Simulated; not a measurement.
# Te4Zr4Li4, r2SCAN: a self-consistent calculation at fixed positions

Program: an electronic-structure code (development build), plane waves with its own PAW datasets. The cell is a known structure type with other elements put in, then strained and with its atoms displaced. It was generated, and needn't be a real material.

## Input

Lengths are in Å, energies in eV and positions fractional. Keys for the starting density, mixing and convergence are left out.

```yaml
crystal:
  lattice:
    - [7.885597, 0.027469, -0.161399]
    - [0.01641, 4.573367, -0.101229]
    - [-0.175287, -0.184025, 8.344204]
  atoms:
    - { symbol: Te, position: [0.243362, 0.249136, 0.88788] }
    - { symbol: Te, position: [0.254384, 0.743502, 0.3873] }
    - { symbol: Te, position: [0.747975, 0.253377, 0.579467] }
    - { symbol: Te, position: [0.759415, 0.714628, 0.122044] }
    - { symbol: Zr, position: [0.008995, 0.246957, 0.200663] }
    - { symbol: Zr, position: [0.513277, 0.738979, 0.716811] }
    - { symbol: Zr, position: [0.523753, 0.25713, 0.304382] }
    - { symbol: Zr, position: [0.983206, 0.77033, 0.79968] }
    - { symbol: Li, position: [0.1613, 0.238104, 0.57379] }
    - { symbol: Li, position: [0.331716, 0.727048, 0.084392] }
    - { symbol: Li, position: [0.640403, 0.272428, 0.942744] }
    - { symbol: Li, position: [0.836915, 0.735325, 0.425841] }
kpoints:
  mp_grid: { grid: [3, 4, 2], shift: [0.5, 0.0, 0.0] }
magnetization:
  spin_polarized: false
scf:
  occupations: { method: fermi_dirac }
  lower_state_search: "off"
hamiltonian:
  pseudopotentials: { kind: paw }
  xc: r2scan
basis:
  ecutwfc: 500
```

## Result

- Free energy: -45582.8403 eV per cell, -3798.5700 eV per atom (its zero depends on the PAW datasets)
- Energy extrapolated to zero smearing: -45582.6544 eV per cell
- Valence electrons: 124
- k-points at the start of the run: 14
- Spin: not polarised

Electrons near each atom are the smooth valence density's integral over a sphere (radii in Å: Te 1.40, Zr 1.40, Li 1.40). The spheres may overlap, only waves up to 11 Å⁻¹ are summed, and the values aren't ionic charges.

| Atom | Electrons |
|---|---|
| Te 1 | 14.12 |
| Te 2 | 14.12 |
| Te 3 | 14.15 |
| Te 4 | 14.15 |
| Zr 5 | 9.81 |
| Zr 6 | 9.78 |
| Zr 7 | 9.85 |
| Zr 8 | 9.77 |
| Li 9 | 2.66 |
| Li 10 | 2.70 |
| Li 11 | 2.67 |
| Li 12 | 2.81 |

Long-wave Fourier components of the smooth valence density, as its integral over the cell times exp(-iG·r), in electrons:

| h k l | d, Å | Re | Im |
|---|---|---|---|
| 0 0 1 | 8.333 | -1.51 | -3.26 |
| 1 0 0 | 7.880 | 0.75 | 2.77 |
| 1 0 -1 | 5.847 | 5.67 | -2.36 |
| 1 0 1 | 5.611 | 9.60 | -3.16 |
| 0 1 0 | 4.570 | -3.90 | -0.42 |
| 0 0 2 | 4.166 | -10.3 | 2.97 |
| 0 1 -1 | 4.083 | -3.76 | -1.38 |
| 1 1 0 | 3.963 | 1.64 | -2.46 |
| 1 -1 0 | 3.944 | 2.83 | -2.84 |
| 2 0 0 | 3.940 | -19.4 | -2.37 |
| 0 1 1 | 3.935 | 1.76 | 4.30 |
| 1 0 -2 | 3.748 | -35.4 | 3.53 |
| 1 1 -1 | 3.664 | -27.5 | 0.85 |
| 1 0 2 | 3.622 | 35.0 | -0.44 |

This state isn't known to be the ground state.
